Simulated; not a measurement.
# K3H3Mn2WSn, r2SCAN: a self-consistent calculation at fixed positions

Program: an electronic-structure code (development build), plane waves with its own PAW datasets. The cell is a stack of two films. It was generated, and needn't be a real material.

## Input

Lengths are in Å, energies in eV and positions fractional. Keys for the starting density, mixing and convergence are left out.

```yaml
crystal:
  lattice:
    - [4.381976, 0.047524, -0.071356]
    - [2.149831, -3.784554, -0.006027]
    - [-0.230257, -0.11048, 14.088152]
  atoms:
    - { symbol: K, position: [0.673757, 0.441016, 0.158218], spin: 0.0 }
    - { symbol: K, position: [0.970549, 0.842448, 0.377381], spin: 0.0 }
    - { symbol: K, position: [0.361132, 0.178606, 0.602391], spin: 0.0 }
    - { symbol: H, position: [0.083544, 0.823887, 0.064552], spin: 0.0 }
    - { symbol: H, position: [0.364248, 0.131759, 0.268349], spin: 0.0 }
    - { symbol: H, position: [0.694923, 0.442189, 0.482221], spin: 0.0 }
    - { symbol: Mn, position: [0.862567, 0.252731, 0.957835], spin: 4.5 }
    - { symbol: Mn, position: [0.244628, 0.55608, 0.804255], spin: 4.5 }
    - { symbol: W, position: [0.557159, 0.903839, 0.886269], spin: 1.0 }
    - { symbol: Sn, position: [0.88191, 0.251164, 0.727656], spin: 0.0 }
kpoints:
  mp_grid: { grid: [5, 5, 2], shift: [0.0, 0.0, 0.0] }
magnetization:
  spin_polarized: true
scf:
  occupations: { method: cold, width: 0.0113 }
hamiltonian:
  pseudopotentials: { kind: paw }
  xc: r2scan
basis:
  ecutwfc: 500
```

## Result

- Free energy: -28914.9093 eV per cell, -2891.4909 eV per atom (its zero depends on the PAW datasets)
- Energy extrapolated to zero smearing: -28914.9092 eV per cell
- Valence electrons: 88
- k-points at the start of the run: 26
- Spin: collinear
- Total spin moment of the cell: about 5.4 μB

Electrons near each atom are the smooth valence density's integral over a sphere (radii in Å: K 1.40, H 0.66, Mn 1.40, W 1.40, Sn 1.40). The spheres may overlap, only waves up to 11 Å⁻¹ are summed, and the values aren't ionic charges. The spin moments are the program's own, from other spheres that don't overlap.

| Atom | Electrons | Spin moment, μB |
|---|---|---|
| K 1 | 7.83 | 0.01 |
| K 2 | 7.81 | 0.00 |
| K 3 | 7.96 | 0.00 |
| H 4 | 0.56 | -0.13 |
| H 5 | 0.60 | 0.00 |
| H 6 | 0.59 | -0.01 |
| Mn 7 | 14.04 | 3.62 |
| Mn 8 | 14.24 | 3.79 |
| W 9 | 12.17 | -1.62 |
| Sn 10 | 12.39 | -0.03 |

Long-wave Fourier components of the smooth valence density, as its integral over the cell times exp(-iG·r), in electrons:

| h k l | d, Å | Re | Im |
|---|---|---|---|
| 0 0 1 | 14.081 | 18.8 | 30.4 |
| 0 0 2 | 7.041 | -9.16 | 17.4 |
| 0 0 3 | 4.694 | -3.16 | 1.29 |
| 1 0 0 | 3.832 | 5.56 | 8.59 |
| 0 1 0 | 3.807 | -3.25 | -15.1 |
| 1 1 0 | 3.762 | 11.4 | -3.27 |
| 1 0 -1 | 3.731 | -8.72 | 10.4 |
| 0 1 1 | 3.689 | 5.41 | -6.24 |
| 1 0 1 | 3.664 | 5.62 | 10.6 |
| 0 1 -1 | 3.661 | -14.2 | -1.49 |
| 1 1 -1 | 3.653 | 7.73 | -8.51 |
| 1 1 1 | 3.616 | 7.37 | -11.9 |
| 0 0 4 | 3.520 | -5.40 | 6.90 |
| 1 0 -2 | 3.417 | -1.27 | 3.62 |

This state isn't known to be the ground state.
